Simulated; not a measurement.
# CsAuY, a composed functional: a self-consistent calculation at fixed positions

Program: an electronic-structure code (development build), plane waves with its own PAW datasets. The cell is a known structure type with other elements put in, then strained and with its atoms displaced. It was generated, and needn't be a real material.

## Input

Lengths are in Å, energies in eV and positions fractional. Keys for the starting density, mixing and convergence are left out.

```yaml
crystal:
  lattice:
    - [0.151924, 3.756164, 3.656242]
    - [3.754457, 0.156886, 3.65128]
    - [3.785179, 3.781924, 0.126165]
  atoms:
    - { symbol: Cs, position: [0.96634, 0.020504, 0.999417] }
    - { symbol: Au, position: [0.248504, 0.264397, 0.241305] }
    - { symbol: "Y", position: [0.504665, 0.481843, 0.487172] }
kpoints:
  mp_grid: { grid: [4, 4, 4], shift: [0.5, 0.0, 0.0] }
magnetization:
  spin_polarized: false
scf:
  occupations: { method: fermi_dirac, width: 0.1074 }
  lower_state_search: "off"
hamiltonian:
  pseudopotentials: { kind: paw }
  xc: { exchange: { pbe: 0.11, rpw86: 0.89 }, correlation: vwn5 }
basis:
  ecutwfc: 420
```

## Result

- Free energy: -23023.7415 eV per cell, -7674.5805 eV per atom (its zero depends on the PAW datasets)
- Energy extrapolated to zero smearing: -23023.6794 eV per cell
- Valence electrons: 39
- k-points at the start of the run: 32
- Spin: not polarised

Electrons near each atom are the smooth valence density's integral over a sphere (radii in Å: Cs 1.40, Au 1.40, Y 1.40). The spheres may overlap, only waves up to 11 Å⁻¹ are summed, and the values aren't ionic charges.

| Atom | Electrons |
|---|---|
| Cs 1 | 6.81 |
| Au 2 | 17.94 |
| Y 3 | 8.83 |

Long-wave Fourier components of the smooth valence density, as its integral over the cell times exp(-iG·r), in electrons:

| h k l | d, Å | Re | Im |
|---|---|---|---|
| 1 1 1 | 4.390 | -1.67 | 14.3 |
| 0 0 1 | 4.191 | -1.31 | -15.3 |
| 1 0 0 | 4.157 | -2.11 | -13.5 |
| 0 1 0 | 4.149 | -3.47 | -16.1 |
| 0 1 1 | 3.689 | -3.28 | 1.22 |
| 1 0 1 | 3.686 | -3.22 | 0.34 |
| 1 1 0 | 3.588 | -3.20 | 1.95 |
| 1 1 2 | 2.673 | 17.1 | 1.60 |
| 2 1 1 | 2.617 | 16.7 | 1.06 |
| 1 2 1 | 2.614 | 16.5 | -0.06 |
| 1 -1 0 | 2.546 | 16.0 | 1.04 |
| 1 0 -1 | 2.532 | 16.0 | -0.50 |
| 0 1 -1 | 2.527 | 15.8 | -1.53 |
| 1 2 2 | 2.277 | -2.61 | -9.82 |

This state isn't known to be the ground state.
